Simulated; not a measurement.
# FPd3Bi2PrBrO4, PBE: a self-consistent calculation at fixed positions

Program: an electronic-structure code (development build), plane waves with its own PAW datasets. The cell is a stack of two films. It was generated, and needn't be a real material.

## Input

Lengths are in Å, energies in eV and positions fractional. Keys for the starting density, mixing and convergence are left out.

```yaml
crystal:
  lattice:
    - [3.860833, 0.008944, -0.022027]
    - [-0.008944, -3.898473, 0.029845]
    - [-0.079541, -0.10777, 14.14869]
  atoms:
    - { symbol: F, position: [0.245455, 0.000921, 0.198094] }
    - { symbol: Pd, position: [0.757108, 0.49388, 0.196757] }
    - { symbol: Pd, position: [0.751263, 0.995097, 0.064767] }
    - { symbol: Pd, position: [0.252494, 0.49299, 0.063445] }
    - { symbol: Bi, position: [0.418502, 0.150559, 0.349524] }
    - { symbol: Bi, position: [0.403203, 0.148654, 0.729873] }
    - { symbol: Pr, position: [0.900387, 0.645222, 0.542023] }
    - { symbol: Br, position: [0.915906, 0.648502, 0.882663] }
    - { symbol: O, position: [0.908445, 0.145944, 0.432232] }
    - { symbol: O, position: [0.411442, 0.639816, 0.427382] }
    - { symbol: O, position: [0.912433, 0.138961, 0.649538] }
    - { symbol: O, position: [0.398741, 0.641889, 0.648689] }
kpoints:
  mp_grid: { grid: [5, 5, 2], shift: [0.0, 0.0, 0.0] }
magnetization:
  spin_polarized: false
scf:
  occupations: { method: fermi_dirac }
  lower_state_search: "off"
hamiltonian:
  pseudopotentials: { kind: paw }
  xc: pbe
total_charge: -2
basis:
  ecutwfc: 420
```

## Result

- Free energy: -58485.1904 eV per cell, -4873.7659 eV per atom (its zero depends on the PAW datasets)
- Energy extrapolated to zero smearing: -58484.8784 eV per cell
- Valence electrons: 137
- k-points at the start of the run: 26
- Spin: not polarised

Electrons near each atom are the smooth valence density's integral over a sphere (radii in Å: F 0.96, Pd 1.40, Bi 1.40, Pr 1.40, Br 1.40, O 0.95). The spheres may overlap, only waves up to 11 Å⁻¹ are summed, and the values aren't ionic charges.

| Atom | Electrons |
|---|---|
| F 1 | 6.66 |
| Pd 2 | 17.28 |
| Pd 3 | 17.27 |
| Pd 4 | 17.28 |
| Bi 5 | 12.89 |
| Bi 6 | 12.83 |
| Pr 7 | 10.53 |
| Br 8 | 6.08 |
| O 9 | 5.70 |
| O 10 | 5.70 |
| O 11 | 5.71 |
| O 12 | 5.71 |

Long-wave Fourier components of the smooth valence density, as its integral over the cell times exp(-iG·r), in electrons:

| h k l | d, Å | Re | Im |
|---|---|---|---|
| 0 0 1 | 14.147 | 5.46 | -22.2 |
| 0 0 2 | 7.073 | 1.82 | -30.8 |
| 0 0 3 | 4.716 | 5.70 | -26.7 |
| 0 1 0 | 3.898 | -3.39 | -7.30 |
| 1 0 0 | 3.861 | -5.97 | 3.59 |
| 0 1 1 | 3.773 | -6.82 | 7.50 |
| 0 1 -1 | 3.744 | -0.83 | -3.59 |
| 1 0 -1 | 3.735 | -3.99 | 0.71 |
| 1 0 1 | 3.714 | 9.09 | 5.81 |
| 0 0 4 | 3.537 | -6.04 | 1.21 |
| 0 1 2 | 3.436 | -0.68 | 21.8 |
| 1 0 -2 | 3.405 | 6.51 | 10.5 |
| 0 1 -2 | 3.392 | -9.61 | 6.46 |
| 1 0 2 | 3.373 | 21.0 | -1.60 |

This state isn't known to be the ground state.
